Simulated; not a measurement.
# PrP, PBE: a self-consistent calculation at fixed positions

Program: an electronic-structure code (development build), plane waves with its own PAW datasets. The cell is a crystal's, with a point defect. It was generated, and needn't be a real material.

## Input

Lengths are in Å, energies in eV and positions fractional. Keys for the starting density, mixing and convergence are left out.

```yaml
crystal:
  lattice:
    - [0.01522, 2.894656, 2.901398]
    - [2.900194, 0.000429, 2.916189]
    - [2.900544, 2.909797, 7.9e-05]
  atoms:
    - { symbol: Pr, position: [0.007719, 0.982331, 0.006233] }
    - { symbol: P, position: [0.467087, 0.553309, 0.519575] }
kpoints:
  mp_grid: { grid: [5, 5, 5], shift: [0.0, 0.0, 0.5] }
magnetization:
  spin_polarized: false
scf:
  occupations: { method: fermi_dirac }
  lower_state_search: "off"
hamiltonian:
  pseudopotentials: { kind: paw }
  xc: pbe
basis:
  ecutwfc: 420
```

## Result

- Free energy: -7692.6573 eV per cell, -3846.3287 eV per atom (its zero depends on the PAW datasets)
- Energy extrapolated to zero smearing: -7692.4468 eV per cell
- Valence electrons: 18
- k-points at the start of the run: 63
- Spin: not polarised

Electrons near each atom are the smooth valence density's integral over a sphere (radii in Å: Pr 1.40, P 1.39). The spheres may overlap, only waves up to 11 Å⁻¹ are summed, and the values aren't ionic charges.

| Atom | Electrons |
|---|---|
| Pr 1 | 10.44 |
| P 2 | 4.62 |

Long-wave Fourier components of the smooth valence density, as its integral over the cell times exp(-iG·r), in electrons:

| h k l | d, Å | Re | Im |
|---|---|---|---|
| 1 1 1 | 3.356 | 4.23 | 0.74 |
| 0 0 1 | 3.356 | 4.17 | 0.04 |
| 0 1 0 | 3.355 | 4.25 | 1.50 |
| 1 0 0 | 3.333 | 4.17 | -0.80 |
| 1 1 0 | 2.909 | 6.99 | 0.10 |
| 1 0 1 | 2.902 | 6.96 | -0.31 |
| 0 1 1 | 2.893 | 6.72 | -0.40 |
| 0 1 -1 | 2.060 | 2.96 | 0.31 |
| 1 2 1 | 2.056 | 2.88 | 0.14 |
| 1 1 2 | 2.054 | 2.92 | -0.18 |
| 2 1 1 | 2.049 | 2.95 | -0.08 |
| 1 0 -1 | 2.046 | 2.88 | 0.09 |
| 1 -1 0 | 2.043 | 2.81 | -0.22 |
| 1 2 0 | 1.757 | 1.51 | 0.28 |

This state isn't known to be the ground state.
